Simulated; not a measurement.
# Pt2Y2O4, HSE06: a self-consistent calculation at fixed positions

Program: an electronic-structure code (development build), plane waves with its own PAW datasets. The cell is a known structure type with other elements put in, then strained and with its atoms displaced. It was generated, and needn't be a real material.

## Input

Lengths are in Å, energies in eV and positions fractional. Keys for the starting density, mixing and convergence are left out.

```yaml
crystal:
  lattice:
    - [1.814914, 3.002101, -0.100071]
    - [-1.831638, 3.011757, -0.095594]
    - [-0.015478, -0.390544, 12.304992]
  atoms:
    - { symbol: Pt, position: [0.330168, 0.328061, 0.248706] }
    - { symbol: Pt, position: [0.656713, 0.646909, 0.752008] }
    - { symbol: "Y", position: [0.018561, 0.000875, 0.003028] }
    - { symbol: "Y", position: [0.997371, 0.016289, 0.504083] }
    - { symbol: O, position: [0.347954, 0.312891, 0.083906] }
    - { symbol: O, position: [0.672554, 0.65872, 0.584189] }
    - { symbol: O, position: [0.31578, 0.348694, 0.420612] }
    - { symbol: O, position: [0.660097, 0.653903, 0.917667] }
kpoints:
  mp_grid: { grid: [4, 4, 1], shift: [0, 0, 0] }
magnetization:
  spin_polarized: false
scf:
  occupations: { method: fermi_dirac }
hamiltonian:
  pseudopotentials: { kind: paw }
  xc: hse06
basis:
  ecutwfc: 420
```

## Result

The hybrid ran on the mesh above. Its free energy and density were then corrected to a 6×6×2 mesh, by adding the change that a PBE run showed between the two meshes.

- Free energy: -35028.0000 eV per cell, -4378.5000 eV per atom (its zero depends on the PAW datasets)
- Valence electrons: 82
- k-points at the start of the run: 10
- Spin: not polarised

Electrons near each atom are the smooth valence density's integral over a sphere (radii in Å: Pt 1.40, Y 1.40, O 0.95). The spheres may overlap, only waves up to 11 Å⁻¹ are summed, and the values aren't ionic charges.

| Atom | Electrons |
|---|---|
| Pt 1 | 16.73 |
| Pt 2 | 16.75 |
| Y 3 | 8.99 |
| Y 4 | 8.97 |
| O 5 | 5.79 |
| O 6 | 5.76 |
| O 7 | 5.74 |
| O 8 | 5.76 |

Long-wave Fourier components of the smooth valence density, as its integral over the cell times exp(-iG·r), in electrons:

| h k l | d, Å | Re | Im |
|---|---|---|---|
| 0 0 1 | 12.286 | 0.30 | 0.17 |
| 0 0 2 | 6.143 | -2.43 | -0.86 |
| 0 0 3 | 4.095 | -1.10 | 0.17 |
| 0 1 0 | 3.124 | -10.8 | -1.88 |
| 1 0 0 | 3.109 | -9.89 | -1.04 |
| 0 0 4 | 3.071 | 24.4 | -0.80 |
| 0 1 -1 | 3.051 | 26.7 | 1.91 |
| 1 0 -1 | 3.040 | 25.3 | 0.46 |
| 0 1 1 | 3.006 | -25.1 | -1.67 |
| 1 1 0 | 3.002 | -7.78 | -2.62 |
| 1 0 1 | 2.989 | -27.2 | -1.15 |
| 1 1 -1 | 2.961 | -26.5 | -3.19 |
| 1 1 1 | 2.874 | 26.2 | 2.05 |
| 0 1 -2 | 2.821 | 16.8 | 1.31 |

This state isn't known to be the ground state.
